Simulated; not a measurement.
# Cs4Hg4F12, PBE: a self-consistent calculation at fixed positions

Program: an electronic-structure code (development build), plane waves with its own PAW datasets. The cell is disordered. It was generated, and needn't be a real material.

## Input

Lengths are in Å, energies in eV and positions fractional. Keys for the starting density, mixing and convergence are left out.

```yaml
crystal:
  lattice:
    - [6.40616, 1.474297, -1.043148]
    - [0.488092, 9.08375, 1.650202]
    - [-1.748938, 0.377269, 7.358326]
  atoms:
    - { symbol: Cs, position: [0.32296, 0.295088, 0.129754] }
    - { symbol: Cs, position: [0.082766, 0.628708, 0.48899] }
    - { symbol: Cs, position: [0.431162, 0.922268, 0.587862] }
    - { symbol: Cs, position: [0.738472, 0.361064, 0.636985] }
    - { symbol: Hg, position: [0.546227, 0.533789, 0.923348] }
    - { symbol: Hg, position: [0.149898, 0.979754, 0.093538] }
    - { symbol: Hg, position: [0.926967, 0.754123, 0.000115] }
    - { symbol: Hg, position: [0.693649, 0.064782, 0.942837] }
    - { symbol: F, position: [0.987867, 0.112918, 0.536453] }
    - { symbol: F, position: [0.133951, 0.623278, 0.883667] }
    - { symbol: F, position: [0.840928, 0.539822, 0.159018] }
    - { symbol: F, position: [0.832155, 0.638067, 0.732759] }
    - { symbol: F, position: [0.719138, 0.014762, 0.245522] }
    - { symbol: F, position: [0.805236, 0.265194, 0.313884] }
    - { symbol: F, position: [0.479359, 0.973912, 0.086402] }
    - { symbol: F, position: [0.920803, 0.234836, 0.149034] }
    - { symbol: F, position: [0.74893, 0.073827, 0.539104] }
    - { symbol: F, position: [0.918069, 0.880488, 0.689538] }
    - { symbol: F, position: [0.121888, 0.964505, 0.790314] }
    - { symbol: F, position: [0.314796, 0.155919, 0.774532] }
kpoints:
  mp_grid: { grid: [3, 2, 3], shift: [0.5, 0.5, 0.5] }
magnetization:
  spin_polarized: false
scf:
  occupations: { method: gaussian, width: 0.0504 }
  lower_state_search: "off"
hamiltonian:
  pseudopotentials: { kind: paw }
  xc: pbe
basis:
  ecutwfc: 420
```

## Result

- Free energy: -87618.1571 eV per cell, -4380.9079 eV per atom (its zero depends on the PAW datasets)
- Energy extrapolated to zero smearing: -87618.1386 eV per cell
- Valence electrons: 200
- k-points at the start of the run: 9
- Spin: not polarised

Electrons near each atom are the smooth valence density's integral over a sphere (radii in Å: Cs 1.40, Hg 1.40, F 0.96). The spheres may overlap, only waves up to 11 Å⁻¹ are summed, and the values aren't ionic charges.

| Atom | Electrons |
|---|---|
| Cs 1 | 6.71 |
| Cs 2 | 6.70 |
| Cs 3 | 6.72 |
| Cs 4 | 6.70 |
| Hg 5 | 18.55 |
| Hg 6 | 18.55 |
| Hg 7 | 18.54 |
| Hg 8 | 18.59 |
| F 9 | 6.53 |
| F 10 | 6.66 |
| F 11 | 6.66 |
| F 12 | 6.65 |
| F 13 | 6.64 |
| F 14 | 6.57 |
| F 15 | 6.65 |
| F 16 | 6.59 |
| F 17 | 6.62 |
| F 18 | 6.59 |
| F 19 | 6.60 |
| F 20 | 6.63 |

Long-wave Fourier components of the smooth valence density, as the integral over the cell of the density times exp(-iG·r), in electrons:

| h k l | d, Å | Re | Im |
|---|---|---|---|
| 0 1 0 | 8.474 | 36.7 | 5.05 |
| 0 0 1 | 6.662 | 55.4 | 14.4 |
| 0 1 1 | 6.350 | -11.6 | 10.4 |
| 1 1 0 | 5.833 | 16.6 | 14.7 |
| 1 0 -1 | 5.813 | -3.22 | 7.84 |
| 1 0 0 | 5.813 | 25.4 | 30.9 |
| 1 1 -1 | 4.936 | 10.1 | 8.56 |
| 1 -1 -1 | 4.663 | 7.99 | -38.6 |
| 0 1 -1 | 4.559 | 20.2 | 20.9 |
| 0 2 1 | 4.267 | 31.4 | -2.48 |
| 0 2 0 | 4.237 | 34.5 | -28.7 |
| 1 2 0 | 4.187 | -13.8 | -4.57 |
| 1 -1 0 | 4.165 | 3.09 | -22.4 |
| 1 1 1 | 3.990 | -11.5 | 9.97 |

This state isn't known to be the ground state.
